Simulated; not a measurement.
# I2Hg2, r2SCAN: a self-consistent calculation at fixed positions

Program: an electronic-structure code (development build), plane waves with its own PAW datasets. The cell is a crystal's, with a point defect. It was generated, and needn't be a real material.

## Input

Lengths are in Å, energies in eV and positions fractional. Keys for the starting density, mixing and convergence are left out.

```yaml
crystal:
  lattice:
    - [-0.107239, 4.905052, -0.008586]
    - [4.868705, -0.107239, -0.00951]
    - [2.391954, 2.409037, -5.652562]
  atoms:
    - { symbol: I, position: [0.160708, 0.095518, 0.774579] }
    - { symbol: Hg, position: [0.886174, 0.877001, 0.254324] }
    - { symbol: I, position: [0.304996, 0.328914, 0.30284] }
    - { symbol: Hg, position: [0.634299, 0.667974, 0.674977] }
kpoints:
  mp_grid: { grid: [4, 4, 3], shift: [0.0, 0.0, 0.0] }
magnetization:
  spin_polarized: false
scf:
  occupations: { method: gaussian, width: 0.0504 }
  lower_state_search: "off"
hamiltonian:
  pseudopotentials: { kind: paw }
  xc: r2scan
basis:
  ecutwfc: 500
```

## Result

- Free energy: -42710.8286 eV per cell, -10677.7071 eV per atom (its zero depends on the PAW datasets)
- Energy extrapolated to zero smearing: -42710.8286 eV per cell
- Valence electrons: 74
- k-points at the start of the run: 26
- Spin: not polarised

Electrons near each atom are the smooth valence density's integral over a sphere (radii in Å: I 1.40, Hg 1.40). The spheres may overlap, only waves up to 11 Å⁻¹ are summed, and the values aren't ionic charges.

| Atom | Electrons |
|---|---|
| I 1 | 15.15 |
| Hg 2 | 18.73 |
| I 3 | 15.15 |
| Hg 4 | 18.66 |

Long-wave Fourier components of the smooth valence density, as the integral over the cell of the density times exp(-iG·r), in electrons:

| h k l | d, Å | Re | Im |
|---|---|---|---|
| 0 0 1 | 5.644 | -10.8 | -1.33 |
| 1 0 1 | 4.502 | 6.11 | -13.7 |
| 1 0 0 | 4.490 | 3.98 | -1.10 |
| 0 1 1 | 4.474 | 2.12 | -5.76 |
| 0 1 0 | 4.461 | 8.09 | 6.01 |
| 1 -1 0 | 3.531 | 49.6 | -0.69 |
| 1 1 1 | 3.380 | 48.2 | 2.63 |
| 1 -1 -1 | 2.994 | -10.1 | -0.40 |
| 1 -1 1 | 2.993 | -5.43 | -4.21 |
| 1 0 2 | 2.990 | 8.64 | 8.84 |
| 0 1 2 | 2.982 | 6.09 | 2.50 |
| 1 0 -1 | 2.979 | 6.13 | 5.43 |
| 0 1 -1 | 2.970 | 9.10 | -1.62 |
| 1 1 2 | 2.906 | -4.73 | -2.73 |

This state isn't known to be the ground state.
